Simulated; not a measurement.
# Y2Ge2Hg2S8, LDA: a self-consistent calculation at fixed positions

Program: an electronic-structure code (development build), plane waves with its own PAW datasets. The cell is a known structure type with other elements put in, at an estimated volume. It was generated, and needn't be a real material.

## Input

Lengths are in Å, energies in eV and positions fractional. Keys for the starting density, mixing and convergence are left out.

```yaml
crystal:
  lattice:
    - [-10.435581, 0.0, 0.0]
    - [0.0, -5.173544, 3.195767]
    - [0.0, 5.173544, 3.195767]
  atoms:
    - { symbol: "Y", position: [0.0, 0.2532, 0.2532] }
    - { symbol: "Y", position: [0.5, 0.2532, 0.2532] }
    - { symbol: Ge, position: [0.75, 0.5194, 0.9558] }
    - { symbol: Ge, position: [0.25, 0.9558, 0.5194] }
    - { symbol: Hg, position: [0.75, 0.86097, 0.52687] }
    - { symbol: Hg, position: [0.25, 0.52687, 0.86097] }
    - { symbol: S, position: [0.92374, 0.72152, 0.18248] }
    - { symbol: S, position: [0.07626, 0.18248, 0.72152] }
    - { symbol: S, position: [0.57626, 0.72152, 0.18248] }
    - { symbol: S, position: [0.42374, 0.18248, 0.72152] }
    - { symbol: S, position: [0.75, 0.1446, 0.9624] }
    - { symbol: S, position: [0.25, 0.9624, 0.1446] }
    - { symbol: S, position: [0.75, 0.4286, 0.5574] }
    - { symbol: S, position: [0.25, 0.5574, 0.4286] }
kpoints:
  mp_grid: { grid: [2, 4, 4], shift: [0.5, 0.5, 0.5] }
magnetization:
  spin_polarized: false
scf:
  occupations: { method: fermi_dirac }
  lower_state_search: "off"
hamiltonian:
  pseudopotentials: { kind: paw }
  xc: lda
basis:
  ecutwfc: 420
```

## Result

- Free energy: -49932.8165 eV per cell, -3566.6297 eV per atom (its zero depends on the PAW datasets)
- Energy extrapolated to zero smearing: -49932.7291 eV per cell
- Valence electrons: 138
- k-points at the start of the run: 6
- Spin: not polarised

Electrons near each atom are the smooth valence density's integral over a sphere (radii in Å: Y 1.40, Ge 1.40, Hg 1.40, S 1.32). The spheres may overlap, only waves up to 11 Å⁻¹ are summed, and the values aren't ionic charges.

| Atom | Electrons |
|---|---|
| Y 1 | 8.59 |
| Y 2 | 8.59 |
| Ge 3 | 13.28 |
| Ge 4 | 13.28 |
| Hg 5 | 18.64 |
| Hg 6 | 18.64 |
| S 7 | 5.26 |
| S 8 | 5.26 |
| S 9 | 5.26 |
| S 10 | 5.26 |
| S 11 | 5.34 |
| S 12 | 5.34 |
| S 13 | 5.29 |
| S 14 | 5.29 |

Long-wave Fourier components of the smooth valence density, as its integral over the cell times exp(-iG·r), in electrons:

| h k l | d, Å | Re | Im |
|---|---|---|---|
| 0 0 1 | 5.438 | -5.56 | 2.06 |
| 0 1 0 | 5.438 | -5.56 | 2.06 |
| 2 0 0 | 5.218 | -49.4 | 0.00 |
| 0 1 -1 | 5.173 | -30.8 | 0.00 |
| 1 0 1 | 4.822 | 7.75 | -0.03 |
| 1 0 -1 | 4.822 | -7.75 | -0.03 |
| 1 1 0 | 4.822 | -7.75 | 0.03 |
| 1 -1 0 | 4.822 | 7.75 | 0.03 |
| 1 1 -1 | 4.635 | 18.5 | 0.00 |
| 1 -1 1 | 4.635 | -18.5 | 0.00 |
| 2 0 1 | 3.765 | 7.00 | -28.1 |
| 2 0 -1 | 3.765 | 7.00 | 28.1 |
| 2 1 0 | 3.765 | 7.00 | -28.1 |
| 2 -1 0 | 3.765 | 7.00 | 28.1 |

This state isn't known to be the ground state.
